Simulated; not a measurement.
# Cr2Se2, a composed functional: a self-consistent calculation at fixed positions

Program: an electronic-structure code (development build), plane waves with its own PAW datasets. The cell is strained, with displaced atoms. It was generated, and needn't be a real material.

## Input

Lengths are in Å, energies in eV and positions fractional. Keys for the starting density, mixing and convergence are left out.

```yaml
crystal:
  lattice:
    - [3.782787, -0.030943, -0.023181]
    - [-1.918191, 3.2004, 0.007665]
    - [-0.037873, -0.007405, 5.966383]
  atoms:
    - { symbol: Cr, position: [0.037417, 0.062286, 0.013678], spin: 3.0 }
    - { symbol: Cr, position: [0.99342, 0.978293, 0.494891], spin: 3.0 }
    - { symbol: Se, position: [0.324591, 0.698879, 0.248427], spin: 0.0 }
    - { symbol: Se, position: [0.715509, 0.39404, 0.738792], spin: 0.0 }
kpoints:
  mp_grid: { grid: [3, 3, 2], shift: [0, 0, 0] }
magnetization:
  spin_polarized: true
scf:
  occupations: { method: fermi_dirac, width: 0.117 }
hamiltonian:
  pseudopotentials: { kind: paw }
  xc:
    exchange: hjs_pbesol
    correlation: pbesol
    exx: { coeff: 0.201, omega: 0.299 }
basis:
  ecutwfc: 420
```

## Result

The hybrid ran on the mesh above. Its free energy and density were then corrected to a 6×6×3 mesh, by adding the change that a PBEsol run showed between the two meshes.

- Free energy: -17582.8523 eV per cell, -4395.7131 eV per atom (its zero depends on the PAW datasets)
- Valence electrons: 60
- k-points at the start of the run: 10
- Spin: collinear
- Total spin moment of the cell: about 8.1 μB

Electrons near each atom are the smooth valence density's integral over a sphere (radii in Å: Cr 1.40, Se 1.40). The spheres may overlap, only waves up to 11 Å⁻¹ are summed, and the values aren't ionic charges. The spin moments are the program's own, from other spheres that don't overlap.

| Atom | Electrons | Spin moment, μB |
|---|---|---|
| Cr 1 | 13.20 | 3.56 |
| Cr 2 | 13.28 | 3.42 |
| Se 3 | 15.31 | -0.10 |
| Se 4 | 15.25 | -0.10 |

Long-wave Fourier components of the smooth valence density, as the integral over the cell of the density times exp(-iG·r), in electrons:

| h k l | d, Å | Re | Im |
|---|---|---|---|
| 0 0 1 | 5.966 | -0.91 | -1.48 |
| 1 -1 0 | 3.276 | 6.56 | -1.61 |
| 1 0 0 | 3.228 | 11.8 | -0.92 |
| 0 1 0 | 3.185 | 6.20 | 1.38 |
| 0 0 2 | 2.983 | -3.03 | -2.77 |
| 1 -1 -1 | 2.883 | -17.0 | 1.25 |
| 1 -1 1 | 2.860 | 17.2 | 4.85 |
| 1 0 -1 | 2.854 | 19.7 | -4.77 |
| 1 0 1 | 2.825 | -19.9 | -1.87 |
| 0 1 -1 | 2.812 | -16.1 | 1.77 |
| 0 1 1 | 2.806 | 16.0 | -10.0 |
| 1 -1 -2 | 2.216 | 25.1 | 2.14 |
| 1 0 -2 | 2.204 | 19.4 | -1.57 |
| 1 -1 2 | 2.195 | 23.4 | 1.79 |

This state isn't known to be the ground state. The atoms' spin moments are those before the correction to the finer mesh.
